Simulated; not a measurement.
# O10Na3Re2, a composed functional: a self-consistent calculation at fixed positions

Program: an electronic-structure code (development build), plane waves with its own PAW datasets. The cell is disordered. It was generated, and needn't be a real material.

## Input

Lengths are in Å, energies in eV and positions fractional. Keys for the starting density, mixing and convergence are left out.

```yaml
crystal:
  lattice:
    - [6.170619, -0.030146, -0.906612]
    - [-0.618389, 5.519712, 0.479734]
    - [-0.425127, 0.342437, 5.407873]
  atoms:
    - { symbol: O, position: [0.33391, 0.664046, 0.416052] }
    - { symbol: O, position: [0.105367, 0.450537, 0.44822] }
    - { symbol: O, position: [0.938823, 0.061128, 0.826182] }
    - { symbol: O, position: [0.668586, 0.04177, 0.305726] }
    - { symbol: Na, position: [0.332173, 0.260185, 0.023529] }
    - { symbol: Na, position: [0.817098, 0.470465, 0.067906] }
    - { symbol: O, position: [0.650762, 0.807923, 0.583279] }
    - { symbol: O, position: [0.694014, 0.063721, 0.975633] }
    - { symbol: O, position: [0.915094, 0.198478, 0.508456] }
    - { symbol: O, position: [0.495904, 0.54088, 0.705159] }
    - { symbol: Na, position: [0.174785, 0.759434, 0.802966] }
    - { symbol: Re, position: [0.002675, 0.935897, 0.262369] }
    - { symbol: Re, position: [0.474116, 0.150041, 0.578134] }
    - { symbol: O, position: [0.815605, 0.433061, 0.620498] }
    - { symbol: O, position: [0.572216, 0.783601, 0.886162] }
kpoints:
  mp_grid: { grid: [3, 4, 4], shift: [0.0, 0.0, 0.5] }
magnetization:
  spin_polarized: false
scf:
  occupations: { method: fermi_dirac, width: 0.0274 }
  lower_state_search: "off"
hamiltonian:
  pseudopotentials: { kind: paw }
  xc: { exchange: { b88: 0.58, rpw86: 0.42 }, correlation: lyp }
basis:
  ecutwfc: 420
```

## Result

- Free energy: -31966.7411 eV per cell, -2131.1161 eV per atom (its zero depends on the PAW datasets)
- Energy extrapolated to zero smearing: -31966.7215 eV per cell
- Valence electrons: 117
- k-points at the start of the run: 24
- Spin: not polarised

Electrons near each atom are the smooth valence density's integral over a sphere (radii in Å: O 0.95, Na 1.40, Re 1.40). The spheres may overlap, only waves up to 11 Å⁻¹ are summed, and the values aren't ionic charges.

| Atom | Electrons |
|---|---|
| O 1 | 5.37 |
| O 2 | 5.40 |
| O 3 | 5.43 |
| O 4 | 5.47 |
| Na 5 | 8.37 |
| Na 6 | 8.39 |
| O 7 | 5.38 |
| O 8 | 5.49 |
| O 9 | 5.43 |
| O 10 | 5.48 |
| Na 11 | 8.36 |
| Re 12 | 13.13 |
| Re 13 | 13.06 |
| O 14 | 5.38 |
| O 15 | 5.45 |

Long-wave Fourier components of the smooth valence density, as its integral over the cell times exp(-iG·r), in electrons:

| h k l | d, Å | Re | Im |
|---|---|---|---|
| 1 0 0 | 6.053 | -1.39 | 9.43 |
| 0 1 0 | 5.481 | 12.3 | -4.71 |
| 0 0 1 | 5.252 | -9.23 | 8.20 |
| 1 0 -1 | 4.448 | 2.79 | 17.3 |
| 1 -1 0 | 4.271 | -3.54 | 4.33 |
| 0 1 1 | 4.072 | -1.95 | -4.34 |
| 1 1 0 | 3.882 | 6.03 | 7.42 |
| 1 -1 -1 | 3.812 | 9.47 | -3.42 |
| 1 0 1 | 3.615 | 3.01 | -10.8 |
| 0 1 -1 | 3.563 | 4.75 | 7.10 |
| 1 1 -1 | 3.181 | -6.76 | -2.06 |
| 1 1 1 | 3.066 | 5.99 | 0.67 |
| 2 0 0 | 3.026 | 5.38 | 3.37 |
| 1 -1 1 | 2.971 | 7.29 | -10.9 |

This state isn't known to be the ground state.
